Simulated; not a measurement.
# Eu2Si2K2S8, PBE: a self-consistent calculation at fixed positions

Program: an electronic-structure code (development build), plane waves with its own PAW datasets. The cell is strained, with displaced atoms. It was generated, and needn't be a real material.

## Input

Lengths are in Å, energies in eV and positions fractional. Keys for the starting density, mixing and convergence are left out.

```yaml
crystal:
  lattice:
    - [6.543927, -0.030531, 0.0179]
    - [-0.031273, 6.743476, 0.0917]
    - [-2.648278, 0.126071, 8.292948]
  atoms:
    - { symbol: Eu, position: [0.266944, 0.218365, 0.452772] }
    - { symbol: Eu, position: [0.726695, 0.712333, 0.551373] }
    - { symbol: Si, position: [0.712317, 0.179998, 0.31586] }
    - { symbol: Si, position: [0.280669, 0.682124, 0.675383] }
    - { symbol: K, position: [0.227389, 0.198732, 0.932907] }
    - { symbol: K, position: [0.765344, 0.681546, 0.067757] }
    - { symbol: S, position: [0.474335, 0.928848, 0.69918] }
    - { symbol: S, position: [0.50971, 0.44802, 0.293771] }
    - { symbol: S, position: [0.532983, 0.440535, 0.727885] }
    - { symbol: S, position: [0.486012, 0.935587, 0.264234] }
    - { symbol: S, position: [0.914136, 0.17433, 0.158799] }
    - { symbol: S, position: [0.093062, 0.690221, 0.834501] }
    - { symbol: S, position: [0.093656, 0.624776, 0.43472] }
    - { symbol: S, position: [0.910039, 0.136488, 0.564147] }
kpoints:
  mp_grid: { grid: [3, 3, 2], shift: [0.5, 0.0, 0.0] }
magnetization:
  spin_polarized: false
scf:
  occupations: { method: fermi_dirac }
  lower_state_search: "off"
hamiltonian:
  pseudopotentials: { kind: paw }
  xc: pbe
basis:
  ecutwfc: 420
```

## Result

- Free energy: -29102.2790 eV per cell, -2078.7342 eV per atom (its zero depends on the PAW datasets)
- Energy extrapolated to zero smearing: -29101.4418 eV per cell
- Valence electrons: 108
- k-points at the start of the run: 10
- Spin: not polarised

Electrons near each atom are the smooth valence density's integral over a sphere (radii in Å: Eu 1.40, Si 1.40, K 1.40, S 1.32). The spheres may overlap, only waves up to 11 Å⁻¹ are summed, and the values aren't ionic charges.

| Atom | Electrons |
|---|---|
| Eu 1 | 14.64 |
| Eu 2 | 14.64 |
| Si 3 | 3.88 |
| Si 4 | 4.12 |
| K 5 | 7.80 |
| K 6 | 7.80 |
| S 7 | 5.50 |
| S 8 | 5.38 |
| S 9 | 5.35 |
| S 10 | 5.37 |
| S 11 | 5.36 |
| S 12 | 5.40 |
| S 13 | 5.42 |
| S 14 | 5.39 |

Long-wave Fourier components of the smooth valence density, as its integral over the cell times exp(-iG·r), in electrons:

| h k l | d, Å | Re | Im |
|---|---|---|---|
| 0 0 1 | 8.298 | -26.1 | 0.25 |
| 0 1 0 | 6.741 | -1.39 | 0.28 |
| 1 0 0 | 6.239 | -6.00 | -0.25 |
| 1 0 -1 | 5.917 | 1.86 | 0.25 |
| 0 1 1 | 5.304 | -10.8 | -2.90 |
| 0 1 -1 | 5.164 | 11.5 | 2.51 |
| 1 -1 0 | 4.580 | 25.2 | -3.97 |
| 1 1 0 | 4.578 | -24.0 | -6.96 |
| 1 -1 -1 | 4.492 | -11.6 | -2.01 |
| 1 1 -1 | 4.403 | 9.93 | -1.81 |
| 1 0 1 | 4.391 | 8.53 | 0.60 |
| 0 0 2 | 4.149 | 13.1 | -1.49 |
| 1 0 -2 | 4.066 | -12.4 | -1.43 |
| 1 1 1 | 3.703 | 8.52 | -0.23 |

This state isn't known to be the ground state.
